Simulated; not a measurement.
# La2Pd2K2O6, PBE: a self-consistent calculation at fixed positions

Program: an electronic-structure code (development build), plane waves with its own PAW datasets. The cell is a slab in vacuum. It was generated, and needn't be a real material.

## Input

Lengths are in Å, energies in eV and positions fractional. Keys for the starting density, mixing and convergence are left out.

```yaml
crystal:
  lattice:
    - [7.05928, 0.0, 0.0]
    - [3.078539, 7.872762, 0.0]
    - [0.0, 0.0, 17.83220305]
  atoms:
    - { symbol: La, position: [0.316572, 0.020255, 0.49025702] }
    - { symbol: La, position: [0.745923, 0.204321, 0.51228199] }
    - { symbol: Pd, position: [0.094492, 0.371575, 0.56263248] }
    - { symbol: Pd, position: [0.015095, 0.821171, 0.45646369] }
    - { symbol: K, position: [0.696522, 0.578813, 0.42092912] }
    - { symbol: K, position: [0.353989, 0.630251, 0.57907088] }
    - { symbol: O, position: [0.679216, 0.955504, 0.45091574] }
    - { symbol: O, position: [0.39517, 0.243983, 0.547233] }
    - { symbol: O, position: [0.045124, 0.928691, 0.54498978] }
    - { symbol: O, position: [0.022077, 0.26999, 0.46065508] }
    - { symbol: O, position: [0.306341, 0.738176, 0.4429468] }
    - { symbol: O, position: [0.772018, 0.460348, 0.5728818] }
kpoints:
  mp_grid: { grid: [3, 3, 1], shift: [0.0, 0.5, 0.0] }
magnetization:
  spin_polarized: false
scf:
  occupations: { method: fermi_dirac }
hamiltonian:
  pseudopotentials: { kind: paw }
  xc: pbe
basis:
  ecutwfc: 420
```

## Result

- Free energy: -32928.3054 eV per cell, -2744.0255 eV per atom (its zero depends on the PAW datasets)
- Energy extrapolated to zero smearing: -32928.2301 eV per cell
- Valence electrons: 112
- k-points at the start of the run: 5
- Spin: not polarised

Electrons near each atom are the smooth valence density's integral over a sphere (radii in Å: La 1.40, Pd 1.40, K 1.40, O 0.95). The spheres may overlap, only waves up to 11 Å⁻¹ are summed, and the values aren't ionic charges.

| Atom | Electrons |
|---|---|
| La 1 | 8.23 |
| La 2 | 8.21 |
| Pd 3 | 17.21 |
| Pd 4 | 17.55 |
| K 5 | 7.83 |
| K 6 | 7.86 |
| O 7 | 5.52 |
| O 8 | 5.61 |
| O 9 | 5.63 |
| O 10 | 5.56 |
| O 11 | 5.59 |
| O 12 | 5.50 |

Long-wave Fourier components of the smooth valence density, as its integral over the cell times exp(-iG·r), in electrons:

| h k l | d, Å | Re | Im |
|---|---|---|---|
| 0 0 1 | 17.832 | -104 | 2.90 |
| 0 0 2 | 8.916 | 82.5 | -4.59 |
| 0 1 0 | 7.873 | -0.85 | -0.41 |
| 0 1 1 | 7.202 | 9.89 | -7.45 |
| 0 1 -1 | 7.202 | -12.3 | 9.41 |
| 1 0 0 | 6.574 | 21.9 | -9.08 |
| 1 1 0 | 6.300 | 5.22 | -4.06 |
| 1 0 1 | 6.169 | -14.5 | 9.32 |
| 1 0 -1 | 6.169 | -27.2 | 8.01 |
| 0 0 3 | 5.944 | -53.0 | 4.34 |
| 1 1 1 | 5.940 | -3.98 | 0.04 |
| 1 1 -1 | 5.940 | -5.93 | 5.86 |
| 0 1 2 | 5.902 | -13.6 | 12.6 |
| 0 1 -2 | 5.902 | 26.6 | -17.5 |

This state isn't known to be the ground state.
